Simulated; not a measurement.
# F6O4Mo2Rb2, PBE: a self-consistent calculation at fixed positions

Program: an electronic-structure code (development build), plane waves with its own PAW datasets. The cell is a known structure type with other elements put in, then strained and with its atoms displaced. It was generated, and needn't be a real material.

## Input

Lengths are in Å, energies in eV and positions fractional. Keys for the starting density, mixing and convergence are left out.

```yaml
crystal:
  lattice:
    - [0.067166, 6.594525, 0.083328]
    - [5.552356, 0.057128, -0.002168]
    - [2.812549, 3.234691, -6.933921]
  atoms:
    - { symbol: F, position: [0.500326, 0.494251, 0.504226] }
    - { symbol: F, position: [0.502435, 0.001997, 0.505132] }
    - { symbol: O, position: [0.309586, 0.293752, 0.878122] }
    - { symbol: O, position: [0.31333, 0.827514, 0.8742] }
    - { symbol: O, position: [0.682316, 0.182404, 0.125113] }
    - { symbol: O, position: [0.688077, 0.703048, 0.119656] }
    - { symbol: Mo, position: [0.386146, 0.138785, 0.727345] }
    - { symbol: Mo, position: [0.615952, 0.868822, 0.267477] }
    - { symbol: F, position: [0.700237, 0.165643, 0.674491] }
    - { symbol: F, position: [0.119909, 0.160946, 0.682284] }
    - { symbol: F, position: [0.298779, 0.84253, 0.325659] }
    - { symbol: F, position: [0.878074, 0.829384, 0.313485] }
    - { symbol: Rb, position: [0.884747, 0.636562, 0.739626] }
    - { symbol: Rb, position: [0.124541, 0.380949, 0.264312] }
kpoints:
  mp_grid: { grid: [3, 4, 3], shift: [0.5, 0.5, 0.5] }
magnetization:
  spin_polarized: false
scf:
  occupations: { method: fermi_dirac }
  lower_state_search: "off"
hamiltonian:
  pseudopotentials: { kind: paw }
  xc: pbe
basis:
  ecutwfc: 420
```

## Result

- Free energy: -23574.8721 eV per cell, -1683.9194 eV per atom (its zero depends on the PAW datasets)
- Energy extrapolated to zero smearing: -23574.8721 eV per cell
- Valence electrons: 112
- k-points at the start of the run: 18
- Spin: not polarised

Electrons near each atom are the smooth valence density's integral over a sphere (radii in Å: F 0.96, O 0.95, Mo 1.40, Rb 1.40). The spheres may overlap, only waves up to 11 Å⁻¹ are summed, and the values aren't ionic charges.

| Atom | Electrons |
|---|---|
| F 1 | 6.76 |
| F 2 | 6.76 |
| O 3 | 5.79 |
| O 4 | 5.78 |
| O 5 | 5.76 |
| O 6 | 5.75 |
| Mo 7 | 14.55 |
| Mo 8 | 14.33 |
| F 9 | 6.72 |
| F 10 | 6.73 |
| F 11 | 6.71 |
| F 12 | 6.73 |
| Rb 13 | 7.43 |
| Rb 14 | 7.43 |

Long-wave Fourier components of the smooth valence density, as its integral over the cell times exp(-iG·r), in electrons:

| h k l | d, Å | Re | Im |
|---|---|---|---|
| 0 0 1 | 6.973 | -12.7 | 0.42 |
| 1 0 0 | 6.020 | -23.4 | -0.15 |
| 1 0 1 | 5.901 | 23.4 | 0.25 |
| 0 1 1 | 5.160 | 21.4 | 1.23 |
| 0 1 0 | 5.156 | 20.4 | -0.33 |
| 1 1 1 | 4.290 | 0.42 | 0.04 |
| 1 -1 0 | 4.204 | -0.35 | -1.36 |
| 1 0 -1 | 3.846 | -9.25 | 0.36 |
| 1 0 2 | 3.754 | 9.41 | 1.40 |
| 1 1 0 | 3.680 | -24.2 | 1.24 |
| 1 1 2 | 3.628 | 24.7 | -1.42 |
| 1 -1 -1 | 3.628 | -22.0 | -0.24 |
| 1 -1 1 | 3.573 | 23.5 | 0.77 |
| 0 1 2 | 3.566 | -29.1 | -1.01 |

This state isn't known to be the ground state.
